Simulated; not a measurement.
# B2La5F6, PBE: a self-consistent calculation at fixed positions

Program: an electronic-structure code (development build), plane waves with its own PAW datasets. The cell is a known structure type with other elements put in, then strained and with its atoms displaced. It was generated, and needn't be a real material.

## Input

Lengths are in Å, energies in eV and positions fractional. Keys for the starting density, mixing and convergence are left out.

```yaml
crystal:
  lattice:
    - [0.042648, 3.816513, 0.060664]
    - [6.088053, -1.835381, -0.179573]
    - [2.643995, -0.114796, -8.896311]
  atoms:
    - { symbol: B, position: [0.959535, 0.863793, 0.578799] }
    - { symbol: B, position: [0.048238, 0.098681, 0.405371] }
    - { symbol: La, position: [0.364474, 0.746335, 0.382211] }
    - { symbol: La, position: [0.597724, 0.246877, 0.617081] }
    - { symbol: La, position: [0.32083, 0.628421, 0.809156] }
    - { symbol: La, position: [0.692552, 0.374388, 0.17584] }
    - { symbol: F, position: [0.001866, 0.04377, 0.251828] }
    - { symbol: F, position: [0.973637, 0.929872, 0.739412] }
    - { symbol: F, position: [0.326677, 0.677453, 0.085189] }
    - { symbol: F, position: [0.663991, 0.307817, 0.920483] }
    - { symbol: La, position: [0.013858, 0.996182, 0.991455] }
    - { symbol: F, position: [0.183636, 0.360613, 0.428386] }
    - { symbol: F, position: [0.802774, 0.668757, 0.580172] }
kpoints:
  mp_grid: { grid: [5, 3, 2], shift: [0.5, 0.0, 0.5] }
magnetization:
  spin_polarized: false
scf:
  occupations: { method: fermi_dirac }
  lower_state_search: "off"
hamiltonian:
  pseudopotentials: { kind: paw }
  xc: pbe
basis:
  ecutwfc: 420
```

## Result

- Free energy: -36413.3481 eV per cell, -2801.0268 eV per atom (its zero depends on the PAW datasets)
- Energy extrapolated to zero smearing: -36413.2071 eV per cell
- Valence electrons: 103
- k-points at the start of the run: 15
- Spin: not polarised

Electrons near each atom are the smooth valence density's integral over a sphere (radii in Å: B 1.15, La 1.40, F 0.96). The spheres may overlap, only waves up to 11 Å⁻¹ are summed, and the values aren't ionic charges.

| Atom | Electrons |
|---|---|
| B 1 | 4.96 |
| B 2 | 3.23 |
| La 3 | 8.43 |
| La 4 | 8.35 |
| La 5 | 8.40 |
| La 6 | 8.35 |
| F 7 | 6.79 |
| F 8 | 6.77 |
| F 9 | 6.70 |
| F 10 | 6.70 |
| La 11 | 8.35 |
| F 12 | 6.79 |
| F 13 | 7.02 |

Long-wave Fourier components of the smooth valence density, as its integral over the cell times exp(-iG·r), in electrons:

| h k l | d, Å | Re | Im |
|---|---|---|---|
| 0 0 1 | 8.825 | -2.26 | 0.69 |
| 0 1 0 | 5.812 | -0.03 | 2.11 |
| 0 1 1 | 5.735 | -2.82 | -1.12 |
| 0 0 2 | 4.413 | 2.30 | -1.04 |
| 0 1 -1 | 4.284 | 5.86 | -1.76 |
| 0 1 2 | 4.193 | -3.05 | -0.77 |
| 1 0 0 | 3.659 | 6.28 | -0.65 |
| 1 -1 0 | 3.590 | 7.31 | -0.60 |
| 1 -1 -1 | 3.483 | -14.7 | -2.24 |
| 1 0 1 | 3.461 | -9.60 | -0.32 |
| 1 0 -1 | 3.304 | 4.06 | 1.71 |
| 1 -1 1 | 3.188 | 2.45 | 0.52 |
| 0 1 -2 | 3.086 | -11.6 | -1.85 |
| 0 2 1 | 3.054 | 5.85 | -3.45 |

This state isn't known to be the ground state.
